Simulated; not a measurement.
# KSn, LDA: a self-consistent calculation at fixed positions

Program: an electronic-structure code (development build), plane waves with its own PAW datasets. The cell is a known structure type with other elements put in, then strained and with its atoms displaced. It was generated, and needn't be a real material.

## Input

Lengths are in Å, energies in eV and positions fractional. Keys for the starting density, mixing and convergence are left out.

```yaml
crystal:
  lattice:
    - [-0.025295, 2.991003, 3.009939]
    - [2.950238, 0.028025, 2.95662]
    - [2.981365, 2.96881, -0.003102]
  atoms:
    - { symbol: K, position: [0.994349, 0.013586, 0.998222] }
    - { symbol: Sn, position: [0.534551, 0.493638, 0.505059] }
kpoints:
  mp_grid: { grid: [5, 5, 5], shift: [0.0, 0.0, 0.0] }
magnetization:
  spin_polarized: false
scf:
  occupations: { method: tetrahedron }
  lower_state_search: "off"
hamiltonian:
  pseudopotentials: { kind: paw }
  xc: lda
basis:
  ecutwfc: 420
```

## Result

- Free energy: -7373.9165 eV per cell, -3686.9583 eV per atom (its zero depends on the PAW datasets)
- Valence electrons: 23
- k-points at the start of the run: 63
- Spin: not polarised

Electrons near each atom are the smooth valence density's integral over a sphere (radii in Å: K 1.40, Sn 1.40). The spheres may overlap, only waves up to 11 Å⁻¹ are summed, and the values aren't ionic charges.

| Atom | Electrons |
|---|---|
| K 1 | 8.10 |
| Sn 2 | 12.26 |

Long-wave Fourier components of the smooth valence density, as its integral over the cell times exp(-iG·r), in electrons:

| h k l | d, Å | Re | Im |
|---|---|---|---|
| 1 0 0 | 3.475 | -3.25 | 2.17 |
| 0 0 1 | 3.441 | -3.43 | 0.35 |
| 1 1 1 | 3.437 | -3.24 | 1.66 |
| 0 1 0 | 3.393 | -3.41 | -0.83 |
| 1 1 0 | 2.984 | 12.9 | -1.68 |
| 0 1 1 | 2.978 | 13.0 | -0.29 |
| 1 0 1 | 2.966 | 12.7 | -1.77 |
| 1 0 -1 | 2.128 | 8.86 | -0.96 |
| 2 1 1 | 2.122 | 8.42 | -2.34 |
| 1 1 2 | 2.104 | 8.66 | -1.42 |
| 1 -1 0 | 2.099 | 8.58 | -1.02 |
| 1 2 1 | 2.088 | 8.62 | -1.32 |
| 0 1 -1 | 2.086 | 8.68 | 0.09 |
| 2 1 0 | 1.816 | -1.76 | 1.71 |

This state isn't known to be the ground state.
